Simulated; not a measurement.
# Zn6Au4, HSE06: a self-consistent calculation at fixed positions

Program: an electronic-structure code (development build), plane waves with its own PAW datasets. The cell is a known structure type with other elements put in, at an estimated volume. It was generated, and needn't be a real material.

## Input

Lengths are in Å, energies in eV and positions fractional. Keys for the starting density, mixing and convergence are left out.

```yaml
crystal:
  lattice:
    - [0.0, 0.0, 4.278521]
    - [0.0, -5.863736, 2.13926]
    - [7.149634, 0.0, -2.13926]
  atoms:
    - { symbol: Zn, position: [0.8107, 0.0, 0.0] }
    - { symbol: Zn, position: [0.5607, 0.5, 0.5] }
    - { symbol: Zn, position: [0.9391, 0.5332, 0.165] }
    - { symbol: Zn, position: [0.3073, 0.4668, 0.835] }
    - { symbol: Zn, position: [0.5241, 0.0332, 0.335] }
    - { symbol: Zn, position: [0.2223, 0.9668, 0.665] }
    - { symbol: Au, position: [0.5871, 0.7342, 0.9084] }
    - { symbol: Au, position: [0.4129, 0.2658, 0.0916] }
    - { symbol: Au, position: [0.4287, 0.2342, 0.5916] }
    - { symbol: Au, position: [0.0713, 0.7658, 0.4084] }
kpoints:
  mp_grid: { grid: [3, 2, 2], shift: [0, 0, 0] }
magnetization:
  spin_polarized: false
scf:
  occupations: { method: fermi_dirac }
hamiltonian:
  pseudopotentials: { kind: paw }
  xc: hse06
basis:
  ecutwfc: 420
```

## Result

The hybrid ran on the mesh above. Its free energy and density were then corrected to a 5×3×3 mesh, by adding the change that a PBE run showed between the two meshes.

- Free energy: -72514.0961 eV per cell, -7251.4096 eV per atom (its zero depends on the PAW datasets)
- Valence electrons: 148
- k-points at the start of the run: 8
- Spin: not polarised

Electrons near each atom are the smooth valence density's integral over a sphere (radii in Å: Zn 1.40, Au 1.40). The spheres may overlap, only waves up to 11 Å⁻¹ are summed, and the values aren't ionic charges.

| Atom | Electrons |
|---|---|
| Zn 1 | 11.96 |
| Zn 2 | 11.96 |
| Zn 3 | 11.88 |
| Zn 4 | 11.88 |
| Zn 5 | 11.88 |
| Zn 6 | 11.87 |
| Au 7 | 18.39 |
| Au 8 | 18.38 |
| Au 9 | 18.38 |
| Au 10 | 18.38 |

Long-wave Fourier components of the smooth valence density, as its integral over the cell times exp(-iG·r), in electrons:

| h k l | d, Å | Re | Im |
|---|---|---|---|
| 0 1 1 | 4.534 | -5.03 | 0.00 |
| 0 1 -1 | 4.534 | -5.03 | 0.00 |
| 1 0 0 | 3.869 | -31.7 | -13.1 |
| 1 0 -1 | 3.869 | -13.1 | 31.6 |
| 1 1 0 | 3.869 | -13.1 | 31.6 |
| 1 1 -1 | 3.869 | -31.6 | -13.1 |
| 0 0 2 | 3.575 | 22.6 | -0.01 |
| 1 1 -2 | 3.073 | 11.1 | 2.03 |
| 1 0 1 | 3.073 | 11.1 | 2.03 |
| 1 0 -2 | 3.073 | -2.02 | 11.1 |
| 1 1 1 | 3.073 | -2.03 | 11.1 |
| 0 1 2 | 3.052 | -37.1 | 0.00 |
| 0 1 -2 | 3.052 | 37.1 | -0.01 |
| 0 2 0 | 2.932 | 1.90 | 0.00 |

This state isn't known to be the ground state.
